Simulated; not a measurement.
# Li8Cl7S, PBE: a self-consistent calculation at fixed positions

Program: an electronic-structure code (development build), plane waves with its own PAW datasets. The cell is a crystal's, with a point defect. It was generated, and needn't be a real material.

## Input

Lengths are in Å, energies in eV and positions fractional. Keys for the starting density, mixing and convergence are left out.

```yaml
crystal:
  lattice:
    - [0.0, 5.0887267, 5.0887267]
    - [5.0887267, 0.0, 5.0887267]
    - [5.0887267, 5.0887267, 0.0]
  atoms:
    - { symbol: Li, position: [0.0, 0.0, 0.0] }
    - { symbol: Li, position: [0.003218324, 0.003218324, 0.496781676] }
    - { symbol: Li, position: [0.003218324, 0.496781676, 0.003218324] }
    - { symbol: Li, position: [0.003218324, 0.496781676, 0.496781676] }
    - { symbol: Li, position: [0.496781676, 0.003218324, 0.003218324] }
    - { symbol: Li, position: [0.496781676, 0.003218324, 0.496781676] }
    - { symbol: Li, position: [0.496781676, 0.496781676, 0.003218324] }
    - { symbol: Li, position: [0.5, 0.5, 0.5] }
    - { symbol: Cl, position: [0.25, 0.25, 0.25] }
    - { symbol: Cl, position: [0.25, 0.25, 0.75] }
    - { symbol: Cl, position: [0.25, 0.75, 0.25] }
    - { symbol: Cl, position: [0.25, 0.75, 0.75] }
    - { symbol: Cl, position: [0.75, 0.25, 0.25] }
    - { symbol: Cl, position: [0.75, 0.25, 0.75] }
    - { symbol: Cl, position: [0.75, 0.75, 0.25] }
    - { symbol: S, position: [0.75, 0.75, 0.75], spin: 1.0 }
kpoints:
  mp_grid: { grid: [3, 3, 3], shift: [0.0, 0.0, 0.0] }
magnetization:
  spin_polarized: true
scf:
  occupations: { method: fermi_dirac, width: 0.0737 }
hamiltonian:
  pseudopotentials: { kind: paw }
  xc: pbe
basis:
  ecutwfc: 420
```

## Result

- Free energy: -10122.0523 eV per cell, -632.6283 eV per atom (its zero depends on the PAW datasets)
- Energy extrapolated to zero smearing: -10122.0159 eV per cell
- Valence electrons: 79
- k-points at the start of the run: 4
- Spin: collinear
- Total spin moment of the cell: about 1.0 μB

Electrons near each atom are the smooth valence density's integral over a sphere (radii in Å: Li 1.40, Cl 1.28, S 1.32). The spheres may overlap, only waves up to 11 Å⁻¹ are summed, and the values aren't ionic charges. The spin moments are the program's own, from other spheres that don't overlap.

| Atom | Electrons | Spin moment, μB |
|---|---|---|
| Li 1 | 2.69 | 0.00 |
| Li 2 | 2.72 | 0.00 |
| Li 3 | 2.72 | 0.00 |
| Li 4 | 2.72 | 0.00 |
| Li 5 | 2.72 | 0.00 |
| Li 6 | 2.72 | 0.00 |
| Li 7 | 2.72 | 0.00 |
| Li 8 | 2.69 | 0.00 |
| Cl 9 | 6.29 | 0.00 |
| Cl 10 | 6.27 | 0.03 |
| Cl 11 | 6.27 | 0.03 |
| Cl 12 | 6.27 | 0.03 |
| Cl 13 | 6.27 | 0.03 |
| Cl 14 | 6.27 | 0.03 |
| Cl 15 | 6.27 | 0.03 |
| S 16 | 5.16 | 0.54 |

Long-wave Fourier components of the smooth valence density, as its integral over the cell times exp(-iG·r), in electrons:

| h k l | d, Å | Re | Im |
|---|---|---|---|
| 0 0 1 | 5.876 | 0.00 | -1.25 |
| 0 1 0 | 5.876 | 0.00 | -1.25 |
| 1 0 0 | 5.876 | 0.00 | -1.25 |
| 1 1 1 | 5.876 | 0.00 | 1.25 |
| 0 1 1 | 5.089 | 0.96 | 0.00 |
| 1 0 1 | 5.089 | 0.96 | 0.00 |
| 1 1 0 | 5.089 | 0.96 | 0.00 |
| 0 1 -1 | 3.598 | -0.96 | 0.00 |
| 1 0 -1 | 3.598 | -0.96 | 0.00 |
| 1 1 2 | 3.598 | -0.96 | 0.00 |
| 1 2 1 | 3.598 | -0.96 | 0.00 |
| 1 -1 0 | 3.598 | -0.96 | 0.00 |
| 2 1 1 | 3.598 | -0.96 | 0.00 |
| 0 1 2 | 3.069 | 0.00 | 0.87 |

This state isn't known to be the ground state.
